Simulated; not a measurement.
# SbFe2Na3O6, PBE +U: a self-consistent calculation at fixed positions

Program: an electronic-structure code (development build), plane waves with its own PAW datasets. The cell is disordered. It was generated, and needn't be a real material.

## Input

Lengths are in Å, energies in eV and positions fractional. Keys for the starting density, mixing and convergence are left out.

```yaml
crystal:
  lattice:
    - [5.246322, 0.04176, 0.595872]
    - [0.947392, 5.471348, 0.6718]
    - [1.194111, 0.737576, 5.308419]
  atoms:
    - { symbol: Sb, position: [0.277382, 0.172278, 0.916618] }
    - { symbol: Fe, position: [0.874168, 0.868627, 0.430144] }
    - { symbol: Fe, position: [0.579206, 0.760331, 0.898695] }
    - { symbol: Na, position: [0.234312, 0.396238, 0.320288] }
    - { symbol: Na, position: [0.390889, 0.839258, 0.395923] }
    - { symbol: Na, position: [0.745978, 0.197683, 0.99819] }
    - { symbol: O, position: [0.501645, 0.423564, 0.577821] }
    - { symbol: O, position: [0.537111, 0.117061, 0.546538] }
    - { symbol: O, position: [0.805023, 0.279467, 0.42709] }
    - { symbol: O, position: [0.812715, 0.485993, 0.593753] }
    - { symbol: O, position: [0.171935, 0.568229, 0.778933] }
    - { symbol: O, position: [0.017121, 0.891997, 0.751459] }
kpoints:
  mp_grid: { grid: [4, 4, 4], shift: [0.5, 0.5, 0.0] }
magnetization:
  spin_polarized: false
scf:
  occupations: { method: fermi_dirac }
  lower_state_search: "off"
hamiltonian:
  pseudopotentials: { kind: paw }
  xc: pbe
  hubbard:
    projectors: all-electron-ortho-atomic
    sites: [{ species: Fe, l: d, u_eff: 2.06 }]
basis:
  ecutwfc: 420
```

## Result

- Free energy: -23281.6980 eV per cell, -1940.1415 eV per atom (its zero depends on the PAW datasets)
- Energy extrapolated to zero smearing: -23281.5606 eV per cell
- Valence electrons: 110
- k-points at the start of the run: 32
- Spin: not polarised

Electrons near each atom are the smooth valence density's integral over a sphere (radii in Å: Sb 1.40, Fe 1.40, Na 1.40, O 0.95). The spheres may overlap, only waves up to 11 Å⁻¹ are summed, and the values aren't ionic charges.

| Atom | Electrons |
|---|---|
| Sb 1 | 13.35 |
| Fe 2 | 15.53 |
| Fe 3 | 15.30 |
| Na 4 | 8.53 |
| Na 5 | 8.69 |
| Na 6 | 8.61 |
| O 7 | 5.58 |
| O 8 | 5.66 |
| O 9 | 5.54 |
| O 10 | 5.51 |
| O 11 | 5.45 |
| O 12 | 5.43 |

Eigenvalues of the Hubbard occupation matrices (for one spin):

- Fe 2 3d: 0.30 0.40 0.80 0.95 0.97
- Fe 3 3d: 0.21 0.49 0.88 0.93 0.96

Long-wave Fourier components of the smooth valence density, as its integral over the cell times exp(-iG·r), in electrons:

| h k l | d, Å | Re | Im |
|---|---|---|---|
| 0 1 0 | 5.332 | 8.95 | 1.92 |
| 0 0 1 | 5.039 | -10.7 | 12.0 |
| 1 0 0 | 4.963 | -8.64 | 5.75 |
| 0 1 1 | 4.199 | -0.75 | -7.97 |
| 1 0 1 | 4.194 | -8.78 | -13.5 |
| 1 1 1 | 3.889 | -3.55 | -18.4 |
| 1 1 0 | 3.843 | -6.52 | 5.89 |
| 1 -1 0 | 3.453 | 8.16 | 6.68 |
| 0 1 -1 | 3.290 | 7.09 | -3.93 |
| 1 0 -1 | 3.114 | -7.07 | -2.42 |
| 1 -1 1 | 2.912 | 8.71 | 11.6 |
| 1 -1 -1 | 2.789 | -5.33 | 5.26 |
| 0 2 0 | 2.666 | -15.2 | 15.6 |
| 1 1 2 | 2.642 | 6.29 | -16.6 |

This state isn't known to be the ground state.
